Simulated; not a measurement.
# N2Na6, r2SCAN: a self-consistent calculation at fixed positions

Program: an electronic-structure code (development build), plane waves with its own PAW datasets. The cell is a known structure type with other elements put in, at an estimated volume. It was generated, and needn't be a real material.

## Input

Lengths are in Å, energies in eV and positions fractional. Keys for the starting density, mixing and convergence are left out.

```yaml
crystal:
  lattice:
    - [2.393318, 4.145344, 0.0]
    - [-2.393318, 4.145344, 0.0]
    - [0.0, 0.0, 8.521455]
  atoms:
    - { symbol: "N", position: [0.3333, 0.3334, 0.25] }
    - { symbol: "N", position: [0.6666, 0.6667, 0.75] }
    - { symbol: Na, position: [0.0, 0.0, 0.25] }
    - { symbol: Na, position: [0.0, 0.0, 0.75] }
    - { symbol: Na, position: [0.3333, 0.3334, 0.597] }
    - { symbol: Na, position: [0.6666, 0.6667, 0.097] }
    - { symbol: Na, position: [0.3333, 0.3334, 0.903] }
    - { symbol: Na, position: [0.6667, 0.6667, 0.403] }
kpoints:
  mp_grid: { grid: [4, 4, 2], shift: [0.0, 0.0, 0.0] }
magnetization:
  spin_polarized: false
scf:
  occupations: { method: fermi_dirac }
  lower_state_search: "off"
hamiltonian:
  pseudopotentials: { kind: paw }
  xc: r2scan
basis:
  ecutwfc: 500
```

## Result

- Free energy: -9697.9574 eV per cell, -1212.2447 eV per atom (its zero depends on the PAW datasets)
- Energy extrapolated to zero smearing: -9697.9415 eV per cell
- Valence electrons: 64
- k-points at the start of the run: 20
- Spin: not polarised

Electrons near each atom are the smooth valence density's integral over a sphere (radii in Å: N 1.02, Na 1.40). The spheres may overlap, only waves up to 11 Å⁻¹ are summed, and the values aren't ionic charges.

| Atom | Electrons |
|---|---|
| N 1 | 4.39 |
| N 2 | 4.39 |
| Na 3 | 8.27 |
| Na 4 | 8.27 |
| Na 5 | 8.23 |
| Na 6 | 8.23 |
| Na 7 | 8.23 |
| Na 8 | 8.23 |

Long-wave Fourier components of the smooth valence density, as the integral over the cell of the density times exp(-iG·r), in electrons:

| h k l | d, Å | Re | Im |
|---|---|---|---|
| 0 0 2 | 4.261 | -13.7 | 0.00 |
| 0 1 0 | 4.145 | -4.46 | 0.01 |
| 1 0 0 | 4.145 | -4.45 | 0.00 |
| 1 1 0 | 4.145 | -4.45 | 0.00 |
| 0 1 1 | 3.728 | 7.03 | 0.00 |
| 0 1 -1 | 3.728 | -7.03 | 0.00 |
| 1 0 1 | 3.728 | 7.03 | 0.00 |
| 1 0 -1 | 3.728 | -7.03 | 0.00 |
| 1 1 1 | 3.728 | -7.03 | 0.00 |
| 1 1 -1 | 3.728 | 7.03 | 0.00 |
| 0 1 2 | 2.971 | -14.5 | 0.00 |
| 0 1 -2 | 2.971 | -14.5 | 0.00 |
| 1 0 2 | 2.971 | -14.5 | 0.00 |
| 1 0 -2 | 2.971 | -14.5 | 0.00 |

This state isn't known to be the ground state.
